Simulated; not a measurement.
# FeO3La, a composed functional: a self-consistent calculation at fixed positions

Program: an electronic-structure code (development build), plane waves with its own PAW datasets. The cell is strained, with displaced atoms. It was generated, and needn't be a real material.

## Input

Lengths are in Å, energies in eV and positions fractional. Keys for the starting density, mixing and convergence are left out.

```yaml
crystal:
  lattice:
    - [3.848239, 0.024345, 0.019904]
    - [0.024345, 3.96938, -0.051723]
    - [0.019904, -0.051723, 3.914361]
  atoms:
    - { symbol: Fe, position: [0.501067, 0.492739, 0.508844], spin: 4.0 }
    - { symbol: O, position: [0.509548, 0.504274, 0.991643] }
    - { symbol: O, position: [0.999171, 0.494084, 0.503342] }
    - { symbol: O, position: [0.49373, 0.015057, 0.486047] }
    - { symbol: La, position: [0.983258, 0.003444, 0.99227] }
kpoints:
  mp_grid: { grid: [5, 5, 5], shift: [0, 0, 0] }
magnetization:
  spin_polarized: true
scf:
  occupations: { method: fermi_dirac }
hamiltonian:
  pseudopotentials: { kind: paw }
  xc: { preset: r2scan0, exx: 0.254 }
basis:
  ecutwfc: 500
```

## Result

- Free energy: -12459.1864 eV per cell, -2491.8373 eV per atom (its zero depends on the PAW datasets)
- Energy extrapolated to zero smearing: -12459.1864 eV per cell
- Valence electrons: 45
- k-points at the start of the run: 63
- Spin: collinear
- Total spin moment of the cell: about 5.0 μB

Electrons near each atom are the smooth valence density's integral over a sphere (radii in Å: Fe 1.40, O 0.95, La 1.40). The spheres may overlap, only waves up to 11 Å⁻¹ are summed, and the values aren't ionic charges. The spin moments are the program's own, from other spheres that don't overlap.

| Atom | Electrons | Spin moment, μB |
|---|---|---|
| Fe 1 | 16.37 | 4.03 |
| O 2 | 5.81 | 0.20 |
| O 3 | 5.82 | 0.21 |
| O 4 | 5.80 | 0.20 |
| La 5 | 7.98 | -0.01 |

Long-wave Fourier components of the smooth valence density, as the integral over the cell of the density times exp(-iG·r), in electrons:

| h k l | d, Å | Re | Im |
|---|---|---|---|
| 0 1 0 | 3.968 | -12.1 | -1.26 |
| 0 0 1 | 3.913 | -12.1 | 0.91 |
| 1 0 0 | 3.848 | -12.1 | 0.81 |
| 0 1 -1 | 2.824 | 9.90 | 2.26 |
| 1 1 0 | 2.780 | 9.71 | 0.38 |
| 1 0 1 | 2.758 | 9.57 | 0.51 |
| 0 1 1 | 2.750 | 9.64 | -0.03 |
| 1 -1 0 | 2.745 | 9.61 | -0.71 |
| 1 0 -1 | 2.729 | 9.57 | 0.87 |
| 1 1 -1 | 2.278 | 3.71 | -1.61 |
| 1 -1 1 | 2.275 | 3.66 | 2.07 |
| 1 1 1 | 2.255 | 3.60 | 0.50 |
| 1 -1 -1 | 2.221 | 3.42 | -0.05 |
| 0 2 0 | 1.984 | 18.6 | 0.19 |

This state isn't known to be the ground state. A hybrid can settle in a wrong state on a partly filled d or f shell, so these values are doubtful.
